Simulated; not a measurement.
# Cr2Se2, a composed functional: a self-consistent calculation at fixed positions

Program: an electronic-structure code (development build), plane waves with its own PAW datasets. The cell is a known structure type with other elements put in, at an estimated volume. It was generated, and needn't be a real material.

## Input

Lengths are in Å, energies in eV and positions fractional. Keys for the starting density, mixing and convergence are left out.

```yaml
crystal:
  lattice:
    - [3.651398, 0.0, 0.0]
    - [-1.825699, 3.162208, 0.0]
    - [0.0, 0.0, 6.093429]
  atoms:
    - { symbol: Cr, position: [0.0, 0.0, 0.0] }
    - { symbol: Cr, position: [0.0, 0.0, 0.5] }
    - { symbol: Se, position: [0.33333, 0.66667, 0.25] }
    - { symbol: Se, position: [0.66666, 0.33333, 0.75] }
kpoints:
  mp_grid: { grid: [4, 4, 2], shift: [0, 0, 0] }
magnetization:
  spin_polarized: false
scf:
  occupations: { method: fermi_dirac }
hamiltonian:
  pseudopotentials: { kind: paw }
  xc:
    exchange: pbe
    correlation: pbe
    exx: [{ coeff: 0.313, omega: 1.005 }, { coeff: 0.135 }]
basis:
  ecutwfc: 420
```

## Result

The hybrid ran on the mesh above. Its free energy and density were then corrected to a 6×6×3 mesh, by adding the change that a PBE run showed between the two meshes.

- Free energy: -17692.7508 eV per cell, -4423.1877 eV per atom (its zero depends on the PAW datasets)
- Valence electrons: 60
- k-points at the start of the run: 8
- Spin: not polarised

Electrons near each atom are the smooth valence density's integral over a sphere (radii in Å: Cr 1.40, Se 1.40). The spheres may overlap, only waves up to 11 Å⁻¹ are summed, and the values aren't ionic charges.

| Atom | Electrons |
|---|---|
| Cr 1 | 13.21 |
| Cr 2 | 13.21 |
| Se 3 | 15.22 |
| Se 4 | 15.22 |

Long-wave Fourier components of the smooth valence density, as its integral over the cell times exp(-iG·r), in electrons:

| h k l | d, Å | Re | Im |
|---|---|---|---|
| 0 1 0 | 3.162 | 8.07 | 0.00 |
| 1 0 0 | 3.162 | 8.07 | 0.00 |
| 1 -1 0 | 3.162 | 8.07 | 0.00 |
| 0 0 2 | 3.047 | -3.07 | 0.00 |
| 0 1 1 | 2.807 | 18.0 | 0.00 |
| 0 1 -1 | 2.807 | -18.0 | 0.00 |
| 1 0 1 | 2.807 | -18.0 | 0.00 |
| 1 0 -1 | 2.807 | 18.0 | 0.00 |
| 1 -1 1 | 2.807 | 18.0 | 0.00 |
| 1 -1 -1 | 2.807 | -18.0 | 0.00 |
| 0 1 2 | 2.194 | 23.1 | 0.00 |
| 0 1 -2 | 2.194 | 23.1 | 0.00 |
| 1 0 2 | 2.194 | 23.1 | 0.00 |
| 1 0 -2 | 2.194 | 23.1 | 0.00 |

This state isn't known to be the ground state.
